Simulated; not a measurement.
# F7Sr2Co, r2SCAN: a self-consistent calculation at fixed positions

Program: an electronic-structure code (development build), plane waves with its own PAW datasets. The cell is a known structure type with other elements put in, then strained and with its atoms displaced. It was generated, and needn't be a real material.

## Input

Lengths are in Å, energies in eV and positions fractional. Keys for the starting density, mixing and convergence are left out.

```yaml
crystal:
  lattice:
    - [-0.142999, 4.060588, 4.191636]
    - [3.81306, -0.027412, 4.076049]
    - [3.801512, 3.933453, -0.015864]
  atoms:
    - { symbol: F, position: [0.018412, 0.005167, 0.987018] }
    - { symbol: Sr, position: [0.254986, 0.247424, 0.249903] }
    - { symbol: Sr, position: [0.743261, 0.777564, 0.720309] }
    - { symbol: F, position: [0.775715, 0.229128, 0.26188] }
    - { symbol: F, position: [0.25028, 0.733906, 0.219533] }
    - { symbol: F, position: [0.260688, 0.747269, 0.716393] }
    - { symbol: F, position: [0.775847, 0.265497, 0.723038] }
    - { symbol: F, position: [0.248665, 0.249396, 0.757024] }
    - { symbol: F, position: [0.749991, 0.76809, 0.250287] }
    - { symbol: Co, position: [0.48185, 0.484737, 0.470624] }
kpoints:
  mp_grid: { grid: [4, 4, 4], shift: [0.0, 0.0, 0.0] }
magnetization:
  spin_polarized: false
scf:
  occupations: { method: gaussian, width: 0.0152 }
  lower_state_search: "off"
hamiltonian:
  pseudopotentials: { kind: paw }
  xc: r2scan
basis:
  ecutwfc: 500
```

## Result

- Free energy: -17915.1874 eV per cell, -1791.5187 eV per atom (its zero depends on the PAW datasets)
- Energy extrapolated to zero smearing: -17915.1874 eV per cell
- Valence electrons: 86
- k-points at the start of the run: 36
- Spin: not polarised

Electrons near each atom are the smooth valence density's integral over a sphere (radii in Å: F 0.96, Sr 1.40, Co 1.39). The spheres may overlap, only waves up to 11 Å⁻¹ are summed, and the values aren't ionic charges.

| Atom | Electrons |
|---|---|
| F 1 | 6.67 |
| Sr 2 | 7.90 |
| Sr 3 | 7.90 |
| F 4 | 6.75 |
| F 5 | 6.72 |
| F 6 | 6.71 |
| F 7 | 6.69 |
| F 8 | 6.71 |
| F 9 | 6.69 |
| Co 10 | 17.01 |

Long-wave Fourier components of the smooth valence density, as its integral over the cell times exp(-iG·r), in electrons:

| h k l | d, Å | Re | Im |
|---|---|---|---|
| 1 0 0 | 4.775 | -7.01 | -2.48 |
| 0 1 0 | 4.599 | -6.63 | -1.68 |
| 0 0 1 | 4.576 | -10.6 | -2.33 |
| 1 1 1 | 4.548 | -5.29 | -5.69 |
| 1 1 0 | 4.139 | 20.0 | 2.10 |
| 1 0 1 | 4.008 | 19.9 | 0.74 |
| 0 1 1 | 3.875 | 19.7 | 3.50 |
| 2 1 1 | 2.914 | 14.3 | 4.97 |
| 1 0 -1 | 2.875 | 15.3 | -3.83 |
| 0 1 -1 | 2.846 | 15.2 | -0.86 |
| 1 -1 0 | 2.841 | 15.6 | 4.06 |
| 1 2 1 | 2.785 | 13.3 | 6.01 |
| 1 1 2 | 2.733 | 13.8 | 2.74 |
| 2 1 0 | 2.522 | -3.96 | -5.37 |

This state isn't known to be the ground state.
